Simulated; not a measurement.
# PrCu2, PBE: a self-consistent calculation at fixed positions

Program: an electronic-structure code (development build), plane waves with its own PAW datasets. The cell is a known structure type with other elements put in, at an estimated volume. It was generated, and needn't be a real material.

## Input

Lengths are in Å, energies in eV and positions fractional. Keys for the starting density, mixing and convergence are left out.

```yaml
crystal:
  lattice:
    - [0.0, 4.05344984, 0.0]
    - [4.05344984, 0.0, 0.0]
    - [2.02672542, 2.02672542, -4.77015986]
  atoms:
    - { symbol: Pr, position: [0.0, 0.0, 0.0], spin: 2, spin_axis: [1.0, 0.0, 0.0] }
    - { symbol: Cu, position: [0.75, 0.25, 0.5], spin: 1, spin_axis: [1.0, 0.0, 0.0] }
    - { symbol: Cu, position: [0.25, 0.75, 0.5], spin: 1, spin_axis: [1.0, 0.0, 0.0] }
kpoints:
  mp_grid: { grid: [5, 5, 4], shift: [0.5, 0.5, 0.5] }
magnetization:
  noncollinear: true
  spin_orbit: false
  spin_spiral: { q: [0.5, 0.0, 0.0] }
scf:
  occupations: { method: fermi_dirac }
hamiltonian:
  pseudopotentials: { kind: paw }
  xc: pbe
basis:
  ecutwfc: 420
```

## Result

- Free energy: -20184.0544 eV per cell, -6728.0181 eV per atom (its zero depends on the PAW datasets)
- Energy extrapolated to zero smearing: -20183.9413 eV per cell
- Valence electrons: 51
- k-points at the start of the run: 50
- Spin: spinor wavefunctions

Electrons near each atom are the smooth valence density's integral over a sphere (radii in Å: Pr 1.40, Cu 1.40). The spheres may overlap, only waves up to 11 Å⁻¹ are summed, and the values aren't ionic charges. The spin moments are the program's own, under a smooth weight round each atom that overlaps its neighbours', so an atom can show some of a neighbour's spin and they needn't add up to the total. Each is in the spiral's frame at its atom.

| Atom | Electrons | Spin moment (x, y, z), μB |
|---|---|---|
| Pr 1 | 10.37 | 2.13, 0.00, 0.00 |
| Cu 2 | 18.16 | 0.01, 0.01, 0.00 |
| Cu 3 | 18.16 | 0.01, -0.01, 0.00 |

Long-wave Fourier components of the smooth valence density, as the integral over the cell of the density times exp(-iG·r), in electrons:

| h k l | d, Å | Re | Im |
|---|---|---|---|
| 0 0 1 | 4.770 | -25.1 | 0.00 |
| 0 1 0 | 3.731 | 7.23 | 0.00 |
| 0 1 1 | 3.731 | 7.23 | 0.00 |
| 1 0 0 | 3.731 | 7.23 | 0.00 |
| 1 0 1 | 3.731 | 7.23 | 0.00 |
| 1 -1 0 | 2.866 | -23.1 | 0.00 |
| 1 1 1 | 2.866 | -23.1 | 0.00 |
| 0 1 2 | 2.502 | 4.26 | 0.00 |
| 0 1 -1 | 2.502 | 4.26 | 0.00 |
| 1 0 2 | 2.502 | 4.28 | 0.00 |
| 1 0 -1 | 2.502 | 4.28 | 0.00 |
| 1 1 0 | 2.457 | 30.3 | 0.00 |
| 1 1 2 | 2.457 | 30.3 | 0.00 |
| 1 -1 1 | 2.457 | 30.3 | 0.00 |

This state isn't known to be the ground state. An open f shell has many self-consistent states, and a run often ends in a higher one.
